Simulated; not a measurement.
# CuNiLa2Se2O2, a composed functional: a self-consistent calculation at fixed positions

Program: an electronic-structure code (development build), plane waves with its own PAW datasets. The cell is a crystal's, with a point defect. It was generated, and needn't be a real material.

## Input

Lengths are in Å, energies in eV and positions fractional. Keys for the starting density, mixing and convergence are left out.

```yaml
crystal:
  lattice:
    - [4.061284, 0.010556, -0.022306]
    - [0.010556, 4.135691, 0.02571]
    - [-0.04825, 0.055613, 9.021457]
  atoms:
    - { symbol: Cu, position: [0.244761, 0.749761, 0.496475] }
    - { symbol: Ni, position: [0.757215, 0.24413, 0.501695] }
    - { symbol: La, position: [0.233077, 0.252161, 0.14444] }
    - { symbol: La, position: [0.760968, 0.756975, 0.854496] }
    - { symbol: Se, position: [0.252313, 0.254311, 0.666211] }
    - { symbol: Se, position: [0.736975, 0.722378, 0.32617] }
    - { symbol: O, position: [0.256386, 0.740473, 0.999212] }
    - { symbol: O, position: [0.75364, 0.248734, 0.990695] }
kpoints:
  mp_grid: { grid: [3, 3, 1], shift: [0, 0, 0] }
magnetization:
  spin_polarized: false
scf:
  occupations: { method: cold, width: 0.0147 }
hamiltonian:
  pseudopotentials: { kind: paw }
  xc:
    exchange: hjs_pbesol
    correlation: pbesol
    exx: { coeff: 0.206, omega: 0.225 }
basis:
  ecutwfc: 420
```

## Result

The hybrid ran on the mesh above. Its free energy and density were then corrected to a 5×4×2 mesh, by adding the change that a PBEsol run showed between the two meshes.

- Free energy: -36784.1069 eV per cell, -4598.0134 eV per atom (its zero depends on the PAW datasets)
- Valence electrons: 103
- k-points at the start of the run: 5
- Spin: not polarised

Electrons near each atom are the smooth valence density's integral over a sphere (radii in Å: Cu 1.40, Ni 1.38, La 1.40, Se 1.40, O 0.95). The spheres may overlap, only waves up to 11 Å⁻¹ are summed, and the values aren't ionic charges.

| Atom | Electrons |
|---|---|
| Cu 1 | 18.46 |
| Ni 2 | 17.45 |
| La 3 | 8.12 |
| La 4 | 8.16 |
| Se 5 | 15.13 |
| Se 6 | 15.13 |
| O 7 | 5.69 |
| O 8 | 5.69 |

Long-wave Fourier components of the smooth valence density, as its integral over the cell times exp(-iG·r), in electrons:

| h k l | d, Å | Re | Im |
|---|---|---|---|
| 0 0 1 | 9.021 | -26.9 | -0.16 |
| 0 0 2 | 4.510 | 25.9 | 0.41 |
| 0 1 0 | 4.135 | -2.13 | 0.79 |
| 1 0 0 | 4.061 | 0.96 | -0.97 |
| 0 1 1 | 3.777 | 14.1 | 1.49 |
| 0 1 -1 | 3.742 | -13.2 | -2.27 |
| 1 0 -1 | 3.718 | -12.4 | 0.88 |
| 1 0 1 | 3.688 | 12.0 | 2.05 |
| 0 1 2 | 3.067 | -25.5 | -0.98 |
| 1 0 -2 | 3.034 | 27.3 | -1.18 |
| 0 1 -2 | 3.029 | 28.1 | 1.18 |
| 0 0 3 | 3.007 | -4.87 | 1.86 |
| 1 0 2 | 3.002 | -24.1 | -2.60 |
| 1 1 0 | 2.905 | 8.31 | -1.79 |

This state isn't known to be the ground state.
